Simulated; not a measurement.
# Pd4Sb4Se4, revPBE: a self-consistent calculation at fixed positions

Program: an electronic-structure code (development build), plane waves with its own PAW datasets. The cell matches entry 9012264 of the Crystallography Open Database, at 1.028 times its volume per atom.

## Input

Lengths are in Å, energies in eV and positions fractional. Keys for the starting density, mixing and convergence are left out.

```yaml
crystal:
  lattice:
    - [6.38218077, 0.0, 0.0]
    - [0.0, 6.38218077, 0.0]
    - [0.0, 0.0, 6.38218077]
  atoms:
    - { symbol: Pd, position: [0.99618, 0.99618, 0.99618] }
    - { symbol: Pd, position: [0.50382, 0.00382, 0.49618] }
    - { symbol: Pd, position: [0.49618, 0.50382, 0.00382] }
    - { symbol: Pd, position: [0.00382, 0.49618, 0.50382] }
    - { symbol: Sb, position: [0.62342, 0.62342, 0.62342] }
    - { symbol: Sb, position: [0.87658, 0.37658, 0.12342] }
    - { symbol: Sb, position: [0.12342, 0.87658, 0.37658] }
    - { symbol: Sb, position: [0.37658, 0.12342, 0.87658] }
    - { symbol: Se, position: [0.38203, 0.38203, 0.38203] }
    - { symbol: Se, position: [0.11797, 0.61797, 0.88203] }
    - { symbol: Se, position: [0.88203, 0.11797, 0.61797] }
    - { symbol: Se, position: [0.61797, 0.88203, 0.11797] }
kpoints:
  mp_grid: { grid: [3, 3, 3], shift: [0.5, 0.5, 0.5] }
magnetization:
  spin_polarized: false
scf:
  occupations: { method: fermi_dirac }
  lower_state_search: "off"
hamiltonian:
  pseudopotentials: { kind: paw }
  xc: revpbe
basis:
  ecutwfc: 420
```

## Result

- Free energy: -75774.2262 eV per cell, -6314.5188 eV per atom (its zero depends on the PAW datasets)
- Energy extrapolated to zero smearing: -75774.1129 eV per cell
- Valence electrons: 196
- k-points at the start of the run: 4
- Spin: not polarised

Electrons near each atom are the smooth valence density's integral over a sphere (radii in Å: Pd 1.40, Sb 1.40, Se 1.40). The spheres may overlap, only waves up to 11 Å⁻¹ are summed, and the values aren't ionic charges.

| Atom | Electrons |
|---|---|
| Pd 1 | 17.40 |
| Pd 2 | 17.40 |
| Pd 3 | 17.40 |
| Pd 4 | 17.40 |
| Sb 5 | 13.03 |
| Sb 6 | 13.03 |
| Sb 7 | 13.03 |
| Sb 8 | 13.03 |
| Se 9 | 14.98 |
| Se 10 | 14.98 |
| Se 11 | 14.98 |
| Se 12 | 14.98 |

Long-wave Fourier components of the smooth valence density, as its integral over the cell times exp(-iG·r), in electrons:

| h k l | d, Å | Re | Im |
|---|---|---|---|
| 0 1 1 | 4.513 | 0.00 | 4.82 |
| 0 1 -1 | 4.513 | 0.00 | 4.82 |
| 1 0 1 | 4.513 | 0.00 | 4.82 |
| 1 0 -1 | 4.513 | 0.00 | -4.82 |
| 1 1 0 | 4.513 | 0.00 | 4.82 |
| 1 -1 0 | 4.513 | 0.00 | 4.82 |
| 1 1 1 | 3.685 | 19.0 | 0.94 |
| 1 1 -1 | 3.685 | 19.0 | -0.94 |
| 1 -1 1 | 3.685 | 19.0 | -0.94 |
| 1 -1 -1 | 3.685 | 19.0 | 0.94 |
| 0 0 2 | 3.191 | 53.5 | 0.00 |
| 0 2 0 | 3.191 | 53.5 | 0.00 |
| 2 0 0 | 3.191 | 53.5 | 0.00 |
| 0 1 2 | 2.854 | 0.00 | -4.76 |

This state isn't known to be the ground state.
